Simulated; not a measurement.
# Ag2Se4Ga2, BLYP: a self-consistent calculation at fixed positions

Program: an electronic-structure code (development build), plane waves with its own PAW datasets. The cell is a crystal's, with a point defect. It was generated, and needn't be a real material.

## Input

Lengths are in Å, energies in eV and positions fractional. Keys for the starting density, mixing and convergence are left out.

```yaml
crystal:
  lattice:
    - [-0.005904, 5.975075, -0.022184]
    - [5.963329, -0.005904, 0.022537]
    - [2.958581, 3.004402, -5.253972]
  atoms:
    - { symbol: Ag, position: [0.993975, 0.99876, 0.005192] }
    - { symbol: Ag, position: [0.753043, 0.245156, 0.499589] }
    - { symbol: Se, position: [0.500584, 0.500502, 0.004306] }
    - { symbol: Ga, position: [0.245675, 0.747152, 0.509581] }
    - { symbol: Ga, position: [0.374136, 0.396342, 0.7573] }
    - { symbol: Se, position: [0.597567, 0.12411, 0.251767] }
    - { symbol: Se, position: [0.888617, 0.846499, 0.737624] }
    - { symbol: Se, position: [0.157972, 0.621119, 0.256839] }
kpoints:
  mp_grid: { grid: [4, 4, 4], shift: [0.5, 0.5, 0.0] }
magnetization:
  spin_polarized: false
scf:
  occupations: { method: fermi_dirac, width: 0.0955 }
  lower_state_search: "off"
hamiltonian:
  pseudopotentials: { kind: paw }
  xc: blyp
basis:
  ecutwfc: 420
```

## Result

- Free energy: -44716.2826 eV per cell, -5589.5353 eV per atom (its zero depends on the PAW datasets)
- Energy extrapolated to zero smearing: -44716.2304 eV per cell
- Valence electrons: 128
- k-points at the start of the run: 32
- Spin: not polarised

Electrons near each atom are the smooth valence density's integral over a sphere (radii in Å: Ag 1.40, Se 1.40, Ga 1.40). The spheres may overlap, only waves up to 11 Å⁻¹ are summed, and the values aren't ionic charges.

| Atom | Electrons |
|---|---|
| Ag 1 | 18.13 |
| Ag 2 | 18.15 |
| Se 3 | 15.20 |
| Ga 4 | 12.37 |
| Ga 5 | 12.11 |
| Se 6 | 15.15 |
| Se 7 | 15.21 |
| Se 8 | 15.15 |

Long-wave Fourier components of the smooth valence density, as its integral over the cell times exp(-iG·r), in electrons:

| h k l | d, Å | Re | Im |
|---|---|---|---|
| 0 0 1 | 5.254 | 1.18 | -2.80 |
| 1 0 1 | 5.211 | -3.08 | 1.09 |
| 0 1 0 | 5.203 | 1.71 | -0.64 |
| 1 0 0 | 5.177 | 2.16 | 3.07 |
| 0 1 1 | 5.169 | -3.71 | 2.74 |
| 1 -1 0 | 4.225 | -0.09 | -0.01 |
| 1 1 1 | 4.217 | 4.41 | -1.42 |
| 1 -1 1 | 3.310 | 50.5 | 41.8 |
| 1 1 0 | 3.289 | 48.0 | 44.7 |
| 1 1 2 | 3.288 | 47.2 | -44.4 |
| 1 -1 -1 | 3.275 | 45.4 | -41.7 |
| 1 0 2 | 3.032 | 4.59 | 4.72 |
| 0 1 -1 | 3.030 | 5.31 | 3.59 |
| 1 0 -1 | 3.012 | 3.03 | -8.38 |

This state isn't known to be the ground state.
